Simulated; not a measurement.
# Hg2SbSe4, PBE: a self-consistent calculation at fixed positions

Program: an electronic-structure code (development build), plane waves with its own PAW datasets. The cell is a known structure type with other elements put in, at an estimated volume. It was generated, and needn't be a real material.

## Input

Lengths are in Å, energies in eV and positions fractional. Keys for the starting density, mixing and convergence are left out.

```yaml
crystal:
  lattice:
    - [0.0, 5.822337, 0.0]
    - [5.822337, 0.0, 0.0]
    - [2.911168, 2.911168, -5.77143]
  atoms:
    - { symbol: Hg, position: [0.25, 0.75, 0.5] }
    - { symbol: Sb, position: [0.75, 0.25, 0.5] }
    - { symbol: Se, position: [0.8816, 0.3103, 0.7628] }
    - { symbol: Se, position: [0.6897, 0.6444, 0.2372] }
    - { symbol: Se, position: [0.3556, 0.9269, 0.7628] }
    - { symbol: Se, position: [0.0731, 0.1184, 0.2372] }
    - { symbol: Hg, position: [0.5, 0.5, 0.0] }
kpoints:
  mp_grid: { grid: [4, 4, 3], shift: [0.0, 0.0, 0.5] }
magnetization:
  spin_polarized: false
scf:
  occupations: { method: fermi_dirac, width: 0.0518 }
  lower_state_search: "off"
hamiltonian:
  pseudopotentials: { kind: paw }
  xc: pbe
basis:
  ecutwfc: 420
```

## Result

- Free energy: -55987.3643 eV per cell, -7998.1949 eV per atom (its zero depends on the PAW datasets)
- Energy extrapolated to zero smearing: -55987.3462 eV per cell
- Valence electrons: 119
- k-points at the start of the run: 26
- Spin: not polarised

Electrons near each atom are the smooth valence density's integral over a sphere (radii in Å: Hg 1.40, Sb 1.40, Se 1.40). The spheres may overlap, only waves up to 11 Å⁻¹ are summed, and the values aren't ionic charges.

| Atom | Electrons |
|---|---|
| Hg 1 | 18.54 |
| Sb 2 | 13.40 |
| Se 3 | 15.04 |
| Se 4 | 15.04 |
| Se 5 | 15.04 |
| Se 6 | 15.04 |
| Hg 7 | 18.55 |

Long-wave Fourier components of the smooth valence density, as its integral over the cell times exp(-iG·r), in electrons:

| h k l | d, Å | Re | Im |
|---|---|---|---|
| 0 0 1 | 5.771 | -7.96 | 0.00 |
| 0 1 0 | 5.199 | -7.83 | -0.45 |
| 0 1 1 | 5.199 | -7.83 | 0.45 |
| 1 0 0 | 5.199 | -7.83 | 0.44 |
| 1 0 1 | 5.199 | -7.83 | -0.44 |
| 1 -1 0 | 4.117 | -9.27 | 0.00 |
| 1 1 1 | 4.117 | -9.27 | 0.00 |
| 1 -1 1 | 3.352 | 36.8 | -43.1 |
| 1 -1 -1 | 3.352 | 36.8 | 43.1 |
| 1 1 0 | 3.352 | 36.8 | -43.1 |
| 1 1 2 | 3.352 | 36.8 | 43.2 |
| 0 1 2 | 3.210 | -19.3 | 8.91 |
| 0 1 -1 | 3.210 | -19.3 | -8.91 |
| 1 0 2 | 3.210 | -19.3 | -8.91 |

This state isn't known to be the ground state.
